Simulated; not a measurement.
# Na4P2S8Te2, a composed functional: a self-consistent calculation at fixed positions

Program: an electronic-structure code (development build), plane waves with its own PAW datasets. The cell is a known structure type with other elements put in, at an estimated volume. It was generated, and needn't be a real material.

## Input

Lengths are in Å, energies in eV and positions fractional. Keys for the starting density, mixing and convergence are left out.

```yaml
crystal:
  lattice:
    - [6.248179, 0.0, 0.0]
    - [0.0, 6.46937, 0.0]
    - [-0.425803, 0.0, 9.062696]
  atoms:
    - { symbol: Na, position: [0.457, 0.25, 0.8346] }
    - { symbol: Na, position: [0.543, 0.75, 0.1654] }
    - { symbol: P, position: [0.2669, 0.25, 0.2804] }
    - { symbol: P, position: [0.7331, 0.75, 0.7196] }
    - { symbol: S, position: [0.307, 0.25, 0.4939] }
    - { symbol: S, position: [0.693, 0.75, 0.5061] }
    - { symbol: S, position: [0.9061, 0.0054, 0.7622] }
    - { symbol: S, position: [0.0939, 0.5054, 0.2378] }
    - { symbol: S, position: [0.0939, 0.9946, 0.2378] }
    - { symbol: S, position: [0.9061, 0.4946, 0.7622] }
    - { symbol: Te, position: [0.0, 0.5, 0.0] }
    - { symbol: Te, position: [0.0, 0.0, 0.0] }
    - { symbol: Na, position: [0.7959, 0.25, 0.4641] }
    - { symbol: Na, position: [0.2041, 0.75, 0.5359] }
    - { symbol: S, position: [0.528, 0.25, 0.1738] }
    - { symbol: S, position: [0.472, 0.75, 0.8262] }
kpoints:
  mp_grid: { grid: [3, 3, 2], shift: [0.5, 0.5, 0.5] }
magnetization:
  spin_polarized: false
scf:
  occupations: { method: fermi_dirac }
  lower_state_search: "off"
hamiltonian:
  pseudopotentials: { kind: paw }
  xc: { exchange: r2scan, correlation: pbesol }
basis:
  ecutwfc: 500
```

## Result

- Free energy: -28768.3186 eV per cell, -1798.0199 eV per atom (its zero depends on the PAW datasets)
- Energy extrapolated to zero smearing: -28768.2406 eV per cell
- Valence electrons: 126
- k-points at the start of the run: 6
- Spin: not polarised

Electrons near each atom are the smooth valence density's integral over a sphere (radii in Å: Na 1.40, P 1.39, S 1.32, Te 1.40). The spheres may overlap, only waves up to 11 Å⁻¹ are summed, and the values aren't ionic charges.

| Atom | Electrons |
|---|---|
| Na 1 | 8.10 |
| Na 2 | 8.10 |
| P 3 | 6.13 |
| P 4 | 6.13 |
| S 5 | 5.61 |
| S 6 | 5.61 |
| S 7 | 5.83 |
| S 8 | 5.83 |
| S 9 | 5.83 |
| S 10 | 5.83 |
| Te 11 | 14.49 |
| Te 12 | 14.49 |
| Na 13 | 8.14 |
| Na 14 | 8.14 |
| S 15 | 5.60 |
| S 16 | 5.60 |

Long-wave Fourier components of the smooth valence density, as its integral over the cell times exp(-iG·r), in electrons:

| h k l | d, Å | Re | Im |
|---|---|---|---|
| 0 0 1 | 9.063 | 15.8 | 0.00 |
| 1 0 0 | 6.241 | 18.9 | 0.00 |
| 0 1 1 | 5.265 | -4.95 | 0.00 |
| 0 1 -1 | 5.265 | 4.95 | 0.00 |
| 1 0 -1 | 5.257 | 23.3 | 0.00 |
| 1 0 1 | 5.031 | 5.65 | 0.00 |
| 0 0 2 | 4.531 | 12.6 | 0.00 |
| 1 1 0 | 4.492 | -1.59 | 0.00 |
| 1 -1 0 | 4.492 | 1.59 | 0.00 |
| 1 1 -1 | 4.080 | -1.64 | 0.00 |
| 1 -1 -1 | 4.080 | 1.64 | 0.00 |
| 1 1 1 | 3.971 | -12.1 | 0.00 |
| 1 -1 1 | 3.971 | 12.1 | 0.00 |
| 1 0 -2 | 3.752 | 23.3 | 0.00 |

This state isn't known to be the ground state.
